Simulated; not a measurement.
# NiBr2, r2SCAN: a self-consistent calculation at fixed positions

Program: an electronic-structure code (development build), plane waves with its own PAW datasets. The cell is a known structure type with other elements put in, at an estimated volume. It was generated, and needn't be a real material.

## Input

Lengths are in Å, energies in eV and positions fractional. Keys for the starting density, mixing and convergence are left out.

```yaml
crystal:
  lattice:
    - [3.746578, 0.0, 0.0]
    - [-1.873289, 3.244633, 0.0]
    - [-1.873289, 1.081541, 6.101586]
  atoms:
    - { symbol: Ni, position: [0.0, 0.0, 0.0] }
    - { symbol: Br, position: [0.58913, 0.41087, 0.7674] }
    - { symbol: Br, position: [0.41087, 0.58913, 0.2326] }
kpoints:
  mp_grid: { grid: [6, 6, 3], shift: [0.5, 0.5, 0.0] }
magnetization:
  spin_polarized: false
scf:
  occupations: { method: fermi_dirac }
  lower_state_search: "off"
hamiltonian:
  pseudopotentials: { kind: paw }
  xc: r2scan
basis:
  ecutwfc: 500
```

## Result

- Free energy: -11431.7999 eV per cell, -3810.6000 eV per atom (its zero depends on the PAW datasets)
- Energy extrapolated to zero smearing: -11431.7021 eV per cell
- Valence electrons: 32
- k-points at the start of the run: 33
- Spin: not polarised

Electrons near each atom are the smooth valence density's integral over a sphere (radii in Å: Ni 1.38, Br 1.40). The spheres may overlap, only waves up to 11 Å⁻¹ are summed, and the values aren't ionic charges.

| Atom | Electrons |
|---|---|
| Ni 1 | 17.25 |
| Br 2 | 6.08 |
| Br 3 | 6.08 |

Long-wave Fourier components of the smooth valence density, as its integral over the cell times exp(-iG·r), in electrons:

| h k l | d, Å | Re | Im |
|---|---|---|---|
| 0 0 1 | 6.102 | 17.8 | 0.00 |
| 0 1 0 | 3.195 | 8.57 | 0.00 |
| 1 0 0 | 3.195 | 8.57 | 0.00 |
| 1 -1 -1 | 3.195 | 8.57 | 0.00 |
| 1 -1 0 | 3.058 | 16.2 | 0.00 |
| 0 1 1 | 3.058 | 16.2 | 0.00 |
| 1 0 -1 | 3.058 | 16.2 | 0.00 |
| 0 0 2 | 3.051 | 7.97 | 0.00 |
| 0 1 -1 | 2.647 | 9.99 | 0.00 |
| 1 0 1 | 2.647 | 9.99 | 0.00 |
| 1 -1 -2 | 2.647 | 9.98 | 0.00 |
| 1 -1 1 | 2.428 | 15.3 | 0.00 |
| 0 1 2 | 2.428 | 15.3 | 0.00 |
| 1 0 -2 | 2.428 | 15.3 | 0.00 |

This state isn't known to be the ground state.
